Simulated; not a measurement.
# Y3F9, PBE: a self-consistent calculation at fixed positions

Program: an electronic-structure code (development build), plane waves with its own PAW datasets. The cell is strained, with displaced atoms. It was generated, and needn't be a real material.

## Input

Lengths are in Å, energies in eV and positions fractional. Keys for the starting density, mixing and convergence are left out.

```yaml
crystal:
  lattice:
    - [5.700337, 0.075369, -0.015074]
    - [0.075369, 5.682527, -0.087314]
    - [-0.015074, -0.087314, 5.652127]
  atoms:
    - { symbol: "Y", position: [0.499423, 0.506348, 0.997839] }
    - { symbol: "Y", position: [0.996988, 0.50829, 0.501891] }
    - { symbol: "Y", position: [0.501731, 0.000369, 0.501159] }
    - { symbol: F, position: [0.49951, 0.493671, 0.500106] }
    - { symbol: F, position: [0.256287, 0.2449, 0.259073] }
    - { symbol: F, position: [0.751351, 0.247891, 0.248168] }
    - { symbol: F, position: [0.746331, 0.754132, 0.244574] }
    - { symbol: F, position: [0.240861, 0.752538, 0.250174] }
    - { symbol: F, position: [0.255608, 0.747028, 0.751786] }
    - { symbol: F, position: [0.741278, 0.749251, 0.749954] }
    - { symbol: F, position: [0.752621, 0.252537, 0.757154] }
    - { symbol: F, position: [0.25966, 0.247083, 0.750383] }
kpoints:
  mp_grid: { grid: [3, 3, 3], shift: [0.5, 0.0, 0.5] }
magnetization:
  spin_polarized: false
scf:
  occupations: { method: fermi_dirac }
  lower_state_search: "off"
hamiltonian:
  pseudopotentials: { kind: paw }
  xc: pbe
basis:
  ecutwfc: 420
```

## Result

- Free energy: -18842.0527 eV per cell, -1570.1711 eV per atom (its zero depends on the PAW datasets)
- Energy extrapolated to zero smearing: -18842.0527 eV per cell
- Valence electrons: 96
- k-points at the start of the run: 14
- Spin: not polarised

Electrons near each atom are the smooth valence density's integral over a sphere (radii in Å: Y 1.40, F 0.96). The spheres may overlap, only waves up to 11 Å⁻¹ are summed, and the values aren't ionic charges.

| Atom | Electrons |
|---|---|
| Y 1 | 8.55 |
| Y 2 | 8.52 |
| Y 3 | 8.55 |
| F 4 | 6.71 |
| F 5 | 6.69 |
| F 6 | 6.69 |
| F 7 | 6.70 |
| F 8 | 6.69 |
| F 9 | 6.70 |
| F 10 | 6.71 |
| F 11 | 6.69 |
| F 12 | 6.70 |

Long-wave Fourier components of the smooth valence density, as its integral over the cell times exp(-iG·r), in electrons:

| h k l | d, Å | Re | Im |
|---|---|---|---|
| 1 0 0 | 5.699 | -15.8 | 0.21 |
| 0 1 0 | 5.679 | -14.4 | 0.42 |
| 0 0 1 | 5.650 | -14.6 | 0.26 |
| 1 1 0 | 4.077 | -0.24 | 0.26 |
| 0 1 -1 | 4.068 | -0.27 | 1.25 |
| 1 0 -1 | 4.022 | -0.23 | 1.56 |
| 1 0 1 | 4.003 | -0.18 | -0.29 |
| 1 -1 0 | 3.971 | -0.22 | -0.66 |
| 0 1 1 | 3.945 | -0.22 | -0.36 |
| 1 1 -1 | 3.347 | 11.4 | -0.70 |
| 1 -1 1 | 3.277 | 10.2 | 0.83 |
| 1 1 1 | 3.267 | 12.5 | -0.75 |
| 1 -1 -1 | 3.221 | 11.1 | 0.86 |
| 2 0 0 | 2.849 | -22.7 | 0.41 |

This state isn't known to be the ground state.
